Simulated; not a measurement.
# Cs2Ni2Cl6, a composed functional: a self-consistent calculation at fixed positions

Program: an electronic-structure code (development build), plane waves with its own PAW datasets. The cell is a known structure type with other elements put in, at an estimated volume. It was generated, and needn't be a real material.

## Input

Lengths are in Å, energies in eV and positions fractional. Keys for the starting density, mixing and convergence are left out.

```yaml
crystal:
  lattice:
    - [7.166695, 0.0, 0.0]
    - [-3.583347, 6.206541, 0.0]
    - [0.0, 0.0, 6.002016]
  atoms:
    - { symbol: Cs, position: [0.3333, 0.6667, 0.75] }
    - { symbol: Cs, position: [0.6666, 0.3333, 0.25] }
    - { symbol: Ni, position: [0.0, 0.0, 0.0] }
    - { symbol: Ni, position: [0.0, 0.0, 0.5] }
    - { symbol: Cl, position: [0.1545, 0.8455, 0.25] }
    - { symbol: Cl, position: [0.309, 0.1545, 0.75] }
    - { symbol: Cl, position: [0.1545, 0.309, 0.25] }
    - { symbol: Cl, position: [0.8455, 0.1545, 0.75] }
    - { symbol: Cl, position: [0.691, 0.8455, 0.25] }
    - { symbol: Cl, position: [0.8455, 0.691, 0.75] }
kpoints:
  mp_grid: { grid: [2, 2, 2], shift: [0, 0, 0] }
magnetization:
  spin_polarized: false
scf:
  occupations: { method: fermi_dirac }
hamiltonian:
  pseudopotentials: { kind: paw }
  xc: { preset: r2scan0, exx: 0.137 }
basis:
  ecutwfc: 500
```

## Result

The hybrid ran on the mesh above. Its free energy and density were then corrected to a 3×3×3 mesh, by adding the change that an r2SCAN run showed between the two meshes.

- Free energy: -29572.7781 eV per cell, -2957.2778 eV per atom (its zero depends on the PAW datasets)
- Valence electrons: 96
- k-points at the start of the run: 6
- Spin: not polarised

Electrons near each atom are the smooth valence density's integral over a sphere (radii in Å: Cs 1.40, Ni 1.38, Cl 1.28). The spheres may overlap, only waves up to 11 Å⁻¹ are summed, and the values aren't ionic charges.

| Atom | Electrons |
|---|---|
| Cs 1 | 6.70 |
| Cs 2 | 6.70 |
| Ni 3 | 17.32 |
| Ni 4 | 17.32 |
| Cl 5 | 6.23 |
| Cl 6 | 6.23 |
| Cl 7 | 6.23 |
| Cl 8 | 6.23 |
| Cl 9 | 6.23 |
| Cl 10 | 6.23 |

Long-wave Fourier components of the smooth valence density, as its integral over the cell times exp(-iG·r), in electrons:

| h k l | d, Å | Re | Im |
|---|---|---|---|
| 0 1 0 | 6.207 | 35.7 | 0.00 |
| 1 0 0 | 6.207 | 35.7 | 0.00 |
| 1 -1 0 | 6.207 | 35.7 | 0.00 |
| 0 1 1 | 4.315 | -1.52 | 0.00 |
| 0 1 -1 | 4.315 | 1.52 | 0.00 |
| 1 0 1 | 4.315 | 1.51 | 0.00 |
| 1 0 -1 | 4.315 | -1.51 | 0.00 |
| 1 -1 1 | 4.315 | -1.51 | 0.00 |
| 1 -1 -1 | 4.315 | 1.51 | 0.00 |
| 1 1 0 | 3.583 | 28.7 | 0.00 |
| 1 -2 0 | 3.583 | 28.7 | 0.00 |
| 2 -1 0 | 3.583 | 28.7 | 0.01 |
| 0 2 0 | 3.103 | 13.5 | 0.00 |
| 2 0 0 | 3.103 | 13.5 | 0.00 |

This state isn't known to be the ground state.
